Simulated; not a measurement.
# B3N6Li5Ge, r2SCAN: a self-consistent calculation at fixed positions

Program: an electronic-structure code (development build), plane waves with its own PAW datasets. The cell is a crystal's, with a point defect. It was generated, and needn't be a real material.

## Input

Lengths are in Å, energies in eV and positions fractional. Keys for the starting density, mixing and convergence are left out.

```yaml
crystal:
  lattice:
    - [-3.285777, 3.288576, 3.281534]
    - [3.292053, -3.292555, 3.291789]
    - [3.280011, 3.286788, -3.285513]
  atoms:
    - { symbol: B, position: [0.995288, 0.496956, 0.495084] }
    - { symbol: B, position: [0.504288, 0.00088, 0.500566] }
    - { symbol: B, position: [0.507377, 0.502427, 0.005272] }
    - { symbol: "N", position: [0.999497, 0.320684, 0.317949] }
    - { symbol: "N", position: [0.317366, 0.995552, 0.31701] }
    - { symbol: "N", position: [0.001074, 0.681753, 0.681704] }
    - { symbol: "N", position: [0.686265, 4.0e-05, 0.684723] }
    - { symbol: "N", position: [0.322302, 0.323171, 0.002366] }
    - { symbol: "N", position: [0.680935, 0.680859, 0.998412] }
    - { symbol: Li, position: [0.997355, 0.998559, 0.001044] }
    - { symbol: Li, position: [0.499517, 0.495722, 0.4983] }
    - { symbol: Li, position: [0.501682, 0.996409, 0.999313] }
    - { symbol: Li, position: [0.000413, 0.000505, 0.499044] }
    - { symbol: Li, position: [0.002594, 0.503054, 0.00175] }
    - { symbol: Ge, position: [0.193234, 0.470342, 0.743018] }
kpoints:
  mp_grid: { grid: [4, 4, 4], shift: [0.0, 0.0, 0.0] }
magnetization:
  spin_polarized: false
scf:
  occupations: { method: fermi_dirac }
  lower_state_search: "off"
hamiltonian:
  pseudopotentials: { kind: paw }
  xc: r2scan
basis:
  ecutwfc: 500
```

## Result

- Free energy: -8101.4217 eV per cell, -540.0948 eV per atom (its zero depends on the PAW datasets)
- Energy extrapolated to zero smearing: -8101.3802 eV per cell
- Valence electrons: 68
- k-points at the start of the run: 36
- Spin: not polarised

Electrons near each atom are the smooth valence density's integral over a sphere (radii in Å: B 1.15, N 1.02, Li 1.40, Ge 1.40). The spheres may overlap, only waves up to 11 Å⁻¹ are summed, and the values aren't ionic charges.

| Atom | Electrons |
|---|---|
| B 1 | 6.46 |
| B 2 | 5.51 |
| B 3 | 6.06 |
| N 4 | 5.34 |
| N 5 | 5.26 |
| N 6 | 5.34 |
| N 7 | 5.24 |
| N 8 | 5.33 |
| N 9 | 5.30 |
| Li 10 | 3.60 |
| Li 11 | 2.79 |
| Li 12 | 2.82 |
| Li 13 | 2.95 |
| Li 14 | 3.08 |
| Ge 15 | 14.46 |

Long-wave Fourier components of the smooth valence density, as its integral over the cell times exp(-iG·r), in electrons:

| h k l | d, Å | Re | Im |
|---|---|---|---|
| 1 -1 0 | 4.652 | -0.26 | 11.5 |
| 0 1 0 | 4.652 | -9.44 | -1.90 |
| 0 1 -1 | 4.652 | 0.02 | 11.5 |
| 1 0 0 | 4.646 | 5.79 | -10.5 |
| 0 0 1 | 4.644 | 1.39 | 11.4 |
| 1 0 -1 | 4.643 | -8.92 | -3.49 |
| 1 -1 1 | 3.288 | -0.92 | -1.91 |
| 1 1 -1 | 3.287 | 17.9 | 4.90 |
| 1 -1 -1 | 3.286 | 19.1 | 1.23 |
| 1 -2 1 | 2.688 | -0.26 | 0.40 |
| 0 2 -1 | 2.687 | -5.99 | -8.51 |
| 1 -2 0 | 2.687 | -8.99 | -8.79 |
| 2 -1 0 | 2.684 | -1.58 | 4.78 |
| 1 1 0 | 2.683 | -13.2 | 7.84 |

This state isn't known to be the ground state.
